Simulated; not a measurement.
# ErNi2Si2, PBE0: a self-consistent calculation at fixed positions

Program: an electronic-structure code (development build), plane waves with its own PAW datasets. The cell is a known structure type with other elements put in, at an estimated volume. It was generated, and needn't be a real material.

## Input

Lengths are in Å, energies in eV and positions fractional. Keys for the starting density, mixing and convergence are left out.

```yaml
crystal:
  lattice:
    - [0.0, 3.798191, 0.0]
    - [3.798191, 0.0, 0.0]
    - [1.899096, 1.899096, -4.849841]
  atoms:
    - { symbol: Er, position: [0.0, 0.0, 0.0] }
    - { symbol: Ni, position: [0.75, 0.25, 0.5] }
    - { symbol: Ni, position: [0.25, 0.75, 0.5] }
    - { symbol: Si, position: [0.375, 0.375, 0.25] }
    - { symbol: Si, position: [0.625, 0.625, 0.75] }
kpoints:
  mp_grid: { grid: [3, 3, 3], shift: [0, 0, 0] }
magnetization:
  spin_polarized: false
scf:
  occupations: { method: fermi_dirac }
hamiltonian:
  pseudopotentials: { kind: paw }
  xc: pbe0
basis:
  ecutwfc: 420
```

## Result

The hybrid ran on the mesh above. Its free energy and density were then corrected to a 5×5×4 mesh, by adding the change that a PBE run showed between the two meshes.

- Free energy: -25033.7419 eV per cell, -5006.7484 eV per atom (its zero depends on the PAW datasets)
- Valence electrons: 66
- k-points at the start of the run: 6
- Spin: not polarised

Electrons near each atom are the smooth valence density's integral over a sphere (radii in Å: Er 1.40, Ni 1.38, Si 1.40). The spheres may overlap, only waves up to 11 Å⁻¹ are summed, and the values aren't ionic charges.

| Atom | Electrons |
|---|---|
| Er 1 | 20.23 |
| Ni 2 | 18.30 |
| Ni 3 | 18.30 |
| Si 4 | 3.89 |
| Si 5 | 3.89 |

Long-wave Fourier components of the smooth valence density, as its integral over the cell times exp(-iG·r), in electrons:

| h k l | d, Å | Re | Im |
|---|---|---|---|
| 0 0 1 | 4.850 | -13.8 | 0.00 |
| 0 1 0 | 3.537 | 13.8 | 0.00 |
| 0 1 1 | 3.537 | 13.8 | 0.00 |
| 1 0 0 | 3.537 | 13.8 | 0.00 |
| 1 0 1 | 3.537 | 13.8 | 0.00 |
| 1 1 1 | 2.686 | -10.8 | 0.00 |
| 1 -1 0 | 2.686 | -10.8 | 0.00 |
| 0 1 2 | 2.462 | 13.3 | 0.00 |
| 0 1 -1 | 2.462 | 13.3 | 0.00 |
| 1 0 2 | 2.462 | 13.3 | 0.00 |
| 1 0 -1 | 2.462 | 13.3 | 0.00 |
| 0 0 2 | 2.425 | 35.7 | 0.00 |
| 1 1 0 | 2.349 | 35.8 | 0.00 |
| 1 1 2 | 2.349 | 35.8 | 0.00 |

This state isn't known to be the ground state.
